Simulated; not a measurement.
# NaCrSe2, a composed functional: a self-consistent calculation at fixed positions

Program: an electronic-structure code (development build), plane waves with its own PAW datasets. The cell matches entry 9012110 of the Crystallography Open Database, at 1.038 times its volume per atom.

## Input

Lengths are in Å, energies in eV and positions fractional. Keys for the starting density, mixing and convergence are left out.

```yaml
crystal:
  lattice:
    - [1.889238, 3.27225, 0.0]
    - [-1.889238, 3.27225, 0.0]
    - [0.0, -2.1815, 6.829128]
  atoms:
    - { symbol: Na, position: [0.5, 0.5, 0.5] }
    - { symbol: Cr, position: [0.0, 0.0, 0.0] }
    - { symbol: Se, position: [0.2655, 0.2655, 0.7965] }
    - { symbol: Se, position: [0.7345, 0.7345, 0.2035] }
kpoints:
  mp_grid: { grid: [6, 6, 3], shift: [0.5, 0.5, 0.0] }
magnetization:
  spin_polarized: false
scf:
  occupations: { method: fermi_dirac }
  lower_state_search: "off"
hamiltonian:
  pseudopotentials: { kind: paw }
  xc: { exchange: r2scan, correlation: pbe }
basis:
  ecutwfc: 500
```

## Result

- Free energy: -15828.3607 eV per cell, -3957.0902 eV per atom (its zero depends on the PAW datasets)
- Energy extrapolated to zero smearing: -15828.2518 eV per cell
- Valence electrons: 55
- k-points at the start of the run: 33
- Spin: not polarised

Electrons near each atom are the smooth valence density's integral over a sphere (radii in Å: Na 1.40, Cr 1.40, Se 1.40). The spheres may overlap, only waves up to 11 Å⁻¹ are summed, and the values aren't ionic charges.

| Atom | Electrons |
|---|---|
| Na 1 | 8.26 |
| Cr 2 | 13.13 |
| Se 3 | 15.15 |
| Se 4 | 15.15 |

Long-wave Fourier components of the smooth valence density, as its integral over the cell times exp(-iG·r), in electrons:

| h k l | d, Å | Re | Im |
|---|---|---|---|
| 0 0 1 | 6.829 | 13.0 | 0.00 |
| 0 0 2 | 3.415 | -2.74 | 0.00 |
| 0 1 0 | 3.231 | 0.70 | 0.00 |
| 1 0 0 | 3.231 | 0.70 | 0.00 |
| 1 1 -1 | 3.231 | 0.70 | 0.00 |
| 0 1 -1 | 3.117 | -5.69 | 0.00 |
| 1 0 -1 | 3.117 | -5.69 | 0.00 |
| 1 1 0 | 3.117 | -5.69 | 0.00 |
| 0 1 1 | 2.757 | 34.2 | 0.00 |
| 1 0 1 | 2.757 | 34.2 | 0.00 |
| 1 1 -2 | 2.757 | 34.2 | 0.00 |
| 0 1 -2 | 2.557 | -6.97 | 0.00 |
| 1 0 -2 | 2.557 | -6.97 | 0.00 |
| 1 1 1 | 2.557 | -6.97 | 0.00 |

This state isn't known to be the ground state.
